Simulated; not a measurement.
# Ce2Si2Os2, HSE06: a self-consistent calculation at fixed positions

Program: an electronic-structure code (development build), plane waves with its own PAW datasets. The cell matches entry 1536483 of the Crystallography Open Database, at 0.979 times its volume per atom.

## Input

Lengths are in Å, energies in eV and positions fractional. Keys for the starting density, mixing and convergence are left out.

```yaml
crystal:
  lattice:
    - [4.12928771, 0.0, 0.0]
    - [0.0, 4.12928771, 0.0]
    - [0.0, 0.0, 6.89339855]
  atoms:
    - { symbol: Ce, position: [0.25, 0.25, 0.679], spin: 1.0 }
    - { symbol: Ce, position: [0.75, 0.75, 0.321], spin: 1.0 }
    - { symbol: Si, position: [0.25, 0.25, 0.175] }
    - { symbol: Si, position: [0.75, 0.75, 0.825] }
    - { symbol: Os, position: [0.75, 0.25, 0.0], spin: 2.0 }
    - { symbol: Os, position: [0.25, 0.75, 0.0], spin: 2.0 }
kpoints:
  mp_grid: { grid: [4, 4, 3], shift: [0, 0, 0] }
magnetization:
  spin_polarized: true
scf:
  occupations: { method: fermi_dirac, width: 0.1499 }
hamiltonian:
  pseudopotentials: { kind: paw }
  xc: hse06
basis:
  ecutwfc: 420
```

## Result

- Free energy: -37206.7502 eV per cell, -6201.1250 eV per atom (its zero depends on the PAW datasets)
- Energy extrapolated to zero smearing: -37206.6284 eV per cell
- Valence electrons: 64
- k-points at the start of the run: 12
- Spin: collinear
- Total spin moment of the cell: about 2.6 μB

Electrons near each atom are the smooth valence density's integral over a sphere (radii in Å: Ce 1.40, Si 1.40, Os 1.40). The spheres may overlap, only waves up to 11 Å⁻¹ are summed, and the values aren't ionic charges. The spin moments are the program's own, from other spheres that don't overlap.

| Atom | Electrons | Spin moment, μB |
|---|---|---|
| Ce 1 | 9.42 | 1.05 |
| Ce 2 | 9.42 | 1.05 |
| Si 3 | 4.11 | 0.00 |
| Si 4 | 4.11 | 0.00 |
| Os 5 | 15.32 | -0.01 |
| Os 6 | 15.32 | -0.01 |

Long-wave Fourier components of the smooth valence density, as its integral over the cell times exp(-iG·r), in electrons:

| h k l | d, Å | Re | Im |
|---|---|---|---|
| 0 0 1 | 6.893 | 23.2 | 0.00 |
| 0 1 1 | 3.542 | 7.67 | 0.00 |
| 0 1 -1 | 3.542 | -7.67 | 0.00 |
| 1 0 1 | 3.542 | 7.67 | 0.00 |
| 1 0 -1 | 3.542 | -7.67 | 0.00 |
| 0 0 2 | 3.447 | 11.5 | 0.00 |
| 1 1 0 | 2.920 | 6.99 | 0.00 |
| 1 -1 0 | 2.920 | -6.99 | 0.00 |
| 1 1 1 | 2.689 | 18.7 | 0.00 |
| 1 1 -1 | 2.689 | 18.7 | 0.00 |
| 1 -1 1 | 2.689 | -18.7 | 0.00 |
| 1 -1 -1 | 2.689 | -18.7 | 0.00 |
| 0 1 2 | 2.646 | -6.64 | 0.00 |
| 0 1 -2 | 2.646 | 6.64 | 0.00 |

This state isn't known to be the ground state. A hybrid can settle in a wrong state on a partly filled d or f shell, so these values are doubtful.
